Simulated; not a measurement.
# MoO6CoSr2, PBE with spin-orbit coupling: a self-consistent calculation at fixed positions

Program: an electronic-structure code (development build), plane waves with its own PAW datasets. The cell is strained, with displaced atoms. It was generated, and needn't be a real material.

## Input

Lengths are in Å, energies in eV and positions fractional. Keys for the starting density, mixing and convergence are left out.

```yaml
crystal:
  lattice:
    - [-0.028799, 3.954888, 3.923622]
    - [3.930395, -0.016848, 3.911672]
    - [3.911154, 3.923697, 0.002393]
  atoms:
    - { symbol: Mo, position: [0.01219, 0.984756, 0.030639] }
    - { symbol: O, position: [0.700984, 0.259132, 0.251872] }
    - { symbol: O, position: [0.272789, 0.709685, 0.25647] }
    - { symbol: O, position: [0.240828, 0.757046, 0.766976] }
    - { symbol: O, position: [0.766725, 0.253865, 0.727255] }
    - { symbol: O, position: [0.280606, 0.305969, 0.719426] }
    - { symbol: O, position: [0.701065, 0.792946, 0.269565] }
    - { symbol: Co, position: [0.496468, 0.508256, 0.462545] }
    - { symbol: Sr, position: [0.283678, 0.237258, 0.206055] }
    - { symbol: Sr, position: [0.739288, 0.792418, 0.761665] }
kpoints:
  mp_grid: { grid: [4, 4, 4], shift: [0.5, 0.5, 0.5] }
magnetization:
  noncollinear: true
  spin_orbit: true
scf:
  occupations: { method: fermi_dirac }
hamiltonian:
  pseudopotentials: { kind: paw_fr }
  xc: pbe
basis:
  ecutwfc: 420
```

## Result

- Free energy: -20581.8984 eV per cell, -2058.1898 eV per atom (its zero depends on the PAW datasets)
- Energy extrapolated to zero smearing: -20581.8107 eV per cell
- Valence electrons: 87
- k-points at the start of the run: 32
- Spin: spinor wavefunctions, with every site's spin moment under 0.01 μB

Electrons near each atom are the smooth valence density's integral over a sphere (radii in Å: Mo 1.40, O 0.95, Co 1.39, Sr 1.40). The spheres may overlap, only waves up to 11 Å⁻¹ are summed, and the values aren't ionic charges.

| Atom | Electrons |
|---|---|
| Mo 1 | 13.09 |
| O 2 | 5.73 |
| O 3 | 5.81 |
| O 4 | 5.67 |
| O 5 | 5.62 |
| O 6 | 5.77 |
| O 7 | 5.70 |
| Co 8 | 18.65 |
| Sr 9 | 8.12 |
| Sr 10 | 8.07 |

Long-wave Fourier components of the smooth valence density, as the integral over the cell of the density times exp(-iG·r), in electrons:

| h k l | d, Å | Re | Im |
|---|---|---|---|
| 1 0 0 | 4.569 | -10.3 | -1.27 |
| 0 1 0 | 4.551 | -3.87 | 1.36 |
| 1 1 1 | 4.525 | -6.18 | -3.94 |
| 0 0 1 | 4.521 | -3.84 | -5.10 |
| 1 0 1 | 3.947 | 20.4 | 3.60 |
| 0 1 1 | 3.935 | 21.4 | 1.57 |
| 1 1 0 | 3.916 | 22.0 | 5.47 |
| 1 -1 0 | 2.804 | 18.3 | 2.89 |
| 2 1 1 | 2.785 | 18.3 | 3.89 |
| 1 0 -1 | 2.779 | 18.7 | -6.86 |
| 0 1 -1 | 2.775 | 18.7 | -0.60 |
| 1 2 1 | 2.772 | 19.0 | 5.49 |
| 1 1 2 | 2.770 | 16.6 | 0.46 |
| 2 0 1 | 2.389 | -8.03 | -6.26 |

A later search on this cell and these settings reached a state 3.5 meV per atom lower, so the state above isn't the ground state.
